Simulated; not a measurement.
# SnHfPd, PBE: a self-consistent calculation at fixed positions

Program: an electronic-structure code (development build), plane waves with its own PAW datasets. The cell is strained, with displaced atoms. It was generated, and needn't be a real material.

## Input

Lengths are in Å, energies in eV and positions fractional. Keys for the starting density, mixing and convergence are left out.

```yaml
crystal:
  lattice:
    - [0.127001, 3.225866, 3.134956]
    - [3.061575, 0.100636, 3.161321]
    - [3.091036, 3.281691, 0.071175]
  atoms:
    - { symbol: Sn, position: [0.472935, 0.575211, 0.533318] }
    - { symbol: Hf, position: [0.061746, 0.985438, 0.102773] }
    - { symbol: Pd, position: [0.312265, 0.278715, 0.206279] }
kpoints:
  mp_grid: { grid: [5, 5, 5], shift: [0.0, 0.0, 0.0] }
magnetization:
  spin_polarized: false
scf:
  occupations: { method: fermi_dirac }
  lower_state_search: "off"
hamiltonian:
  pseudopotentials: { kind: paw }
  xc: pbe
basis:
  ecutwfc: 420
```

## Result

- Free energy: -28718.6722 eV per cell, -9572.8907 eV per atom (its zero depends on the PAW datasets)
- Energy extrapolated to zero smearing: -28718.6614 eV per cell
- Valence electrons: 58
- k-points at the start of the run: 63
- Spin: not polarised

Electrons near each atom are the smooth valence density's integral over a sphere (radii in Å: Sn 1.40, Hf 1.40, Pd 1.40). The spheres may overlap, only waves up to 11 Å⁻¹ are summed, and the values aren't ionic charges.

| Atom | Electrons |
|---|---|
| Sn 1 | 12.66 |
| Hf 2 | 24.16 |
| Pd 3 | 17.87 |

Long-wave Fourier components of the smooth valence density, as the integral over the cell of the density times exp(-iG·r), in electrons:

| h k l | d, Å | Re | Im |
|---|---|---|---|
| 1 1 1 | 3.703 | 6.99 | 1.73 |
| 0 0 1 | 3.590 | 9.83 | -22.4 |
| 0 1 0 | 3.548 | 8.38 | -6.86 |
| 1 0 0 | 3.503 | 3.55 | -20.8 |
| 1 0 1 | 3.200 | 5.66 | -14.5 |
| 1 1 0 | 3.111 | 15.0 | -1.21 |
| 0 1 1 | 3.009 | 9.53 | -15.4 |
| 1 1 2 | 2.249 | 12.9 | -17.9 |
| 2 1 1 | 2.245 | 15.6 | -20.8 |
| 0 1 -1 | 2.216 | 23.4 | 3.88 |
| 1 2 1 | 2.197 | 19.5 | -18.8 |
| 1 -1 0 | 2.139 | 24.0 | -4.32 |
| 1 0 -1 | 2.130 | 24.2 | 0.49 |
| 2 1 2 | 1.955 | -11.7 | -14.7 |

This state isn't known to be the ground state.
